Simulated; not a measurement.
# In4As4Pt2, a composed functional: a self-consistent calculation at fixed positions

Program: an electronic-structure code (development build), plane waves with its own PAW datasets. The cell is a known structure type with other elements put in, then strained and with its atoms displaced. It was generated, and needn't be a real material.

## Input

Lengths are in Å, energies in eV and positions fractional. Keys for the starting density, mixing and convergence are left out.

```yaml
crystal:
  lattice:
    - [4.128003, 0.005056, 0.000544]
    - [-2.059623, 3.578167, -0.003515]
    - [0.002324, -0.016003, 17.655242]
  atoms:
    - { symbol: In, position: [0.339513, 0.69115, 0.17032] }
    - { symbol: In, position: [0.688608, 0.36076, 0.666503] }
    - { symbol: In, position: [0.348516, 0.694519, 0.323579] }
    - { symbol: In, position: [0.667243, 0.31789, 0.83144] }
    - { symbol: As, position: [0.355485, 0.666764, 0.600487] }
    - { symbol: As, position: [0.669249, 0.3314, 0.105595] }
    - { symbol: As, position: [0.32875, 0.660339, 0.902888] }
    - { symbol: As, position: [0.675672, 0.391628, 0.398589] }
    - { symbol: Pt, position: [0.974518, 0.965124, 0.011405] }
    - { symbol: Pt, position: [0.993601, 0.996824, 0.497185] }
kpoints:
  mp_grid: { grid: [5, 5, 1], shift: [0.0, 0.0, 0.5] }
magnetization:
  spin_polarized: false
scf:
  occupations: { method: fermi_dirac }
  lower_state_search: "off"
hamiltonian:
  pseudopotentials: { kind: paw }
  xc: { exchange: r2scan, correlation: pbe }
basis:
  ecutwfc: 500
```

## Result

- Free energy: -66969.2085 eV per cell, -6696.9209 eV per atom (its zero depends on the PAW datasets)
- Energy extrapolated to zero smearing: -66969.1097 eV per cell
- Valence electrons: 148
- k-points at the start of the run: 13
- Spin: not polarised

Electrons near each atom are the smooth valence density's integral over a sphere (radii in Å: In 1.40, As 1.40, Pt 1.40). The spheres may overlap, only waves up to 11 Å⁻¹ are summed, and the values aren't ionic charges.

| Atom | Electrons |
|---|---|
| In 1 | 11.51 |
| In 2 | 11.45 |
| In 3 | 11.44 |
| In 4 | 11.41 |
| As 5 | 14.04 |
| As 6 | 14.08 |
| As 7 | 13.97 |
| As 8 | 13.98 |
| Pt 9 | 16.60 |
| Pt 10 | 16.60 |

Long-wave Fourier components of the smooth valence density, as its integral over the cell times exp(-iG·r), in electrons:

| h k l | d, Å | Re | Im |
|---|---|---|---|
| 0 0 1 | 17.655 | 0.19 | -2.72 |
| 0 0 2 | 8.828 | 24.5 | -2.88 |
| 0 0 3 | 5.885 | -0.66 | -0.97 |
| 0 0 4 | 4.414 | -28.8 | -1.80 |
| 0 1 0 | 3.581 | -16.2 | 7.03 |
| 1 0 0 | 3.580 | -15.0 | 4.77 |
| 1 -1 0 | 3.573 | -12.1 | -1.40 |
| 0 0 5 | 3.531 | -1.27 | -4.15 |
| 0 1 -1 | 3.510 | -2.93 | 1.83 |
| 1 0 -1 | 3.509 | 3.47 | -0.56 |
| 1 0 1 | 3.508 | -2.80 | -0.39 |
| 0 1 1 | 3.508 | 8.45 | -1.71 |
| 1 -1 1 | 3.502 | -3.54 | -0.29 |
| 1 -1 -1 | 3.501 | -5.49 | 1.16 |

This state isn't known to be the ground state.
